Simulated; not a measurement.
# ThPd2Ge2, r2SCAN: a self-consistent calculation at fixed positions

Program: an electronic-structure code (development build), plane waves with its own PAW datasets. The cell matches entry 1539345 of the Crystallography Open Database, at 0.980 times its volume per atom.

## Input

Lengths are in Å, energies in eV and positions fractional. Keys for the starting density, mixing and convergence are left out.

```yaml
crystal:
  lattice:
    - [0.0, 4.265594, 0.0]
    - [4.265594, 0.0, 0.0]
    - [2.132797, 2.132797, -5.017411]
  atoms:
    - { symbol: Th, position: [0.0, 0.0, 0.0] }
    - { symbol: Pd, position: [0.75, 0.25, 0.5] }
    - { symbol: Pd, position: [0.25, 0.75, 0.5] }
    - { symbol: Ge, position: [0.375, 0.375, 0.25] }
    - { symbol: Ge, position: [0.625, 0.625, 0.75] }
kpoints:
  mp_grid: { grid: [5, 5, 4], shift: [0.5, 0.5, 0.5] }
magnetization:
  spin_polarized: false
scf:
  occupations: { method: fermi_dirac }
  lower_state_search: "off"
hamiltonian:
  pseudopotentials: { kind: paw }
  xc: r2scan
basis:
  ecutwfc: 500
```

## Result

- Free energy: -35826.0086 eV per cell, -7165.2017 eV per atom (its zero depends on the PAW datasets)
- Energy extrapolated to zero smearing: -35825.9776 eV per cell
- Valence electrons: 76
- k-points at the start of the run: 30
- Spin: not polarised

Electrons near each atom are the smooth valence density's integral over a sphere (radii in Å: Th 1.40, Pd 1.40, Ge 1.40). The spheres may overlap, only waves up to 11 Å⁻¹ are summed, and the values aren't ionic charges.

| Atom | Electrons |
|---|---|
| Th 1 | 8.44 |
| Pd 2 | 17.66 |
| Pd 3 | 17.66 |
| Ge 4 | 13.40 |
| Ge 5 | 13.40 |

Long-wave Fourier components of the smooth valence density, as its integral over the cell times exp(-iG·r), in electrons:

| h k l | d, Å | Re | Im |
|---|---|---|---|
| 0 0 1 | 5.017 | -22.9 | 0.00 |
| 0 1 0 | 3.926 | -9.79 | 0.00 |
| 0 1 1 | 3.926 | -9.79 | 0.00 |
| 1 0 0 | 3.926 | -9.79 | 0.00 |
| 1 0 1 | 3.926 | -9.79 | 0.00 |
| 1 1 1 | 3.016 | -0.33 | 0.00 |
| 1 -1 0 | 3.016 | -0.33 | 0.00 |
| 0 1 2 | 2.632 | 15.4 | 0.00 |
| 0 1 -1 | 2.632 | 15.4 | 0.00 |
| 1 0 2 | 2.632 | 15.4 | 0.00 |
| 1 0 -1 | 2.632 | 15.4 | 0.00 |
| 1 1 0 | 2.585 | 23.0 | 0.00 |
| 1 1 2 | 2.585 | 23.0 | 0.00 |
| 1 -1 1 | 2.585 | 23.0 | 0.00 |

This state isn't known to be the ground state.
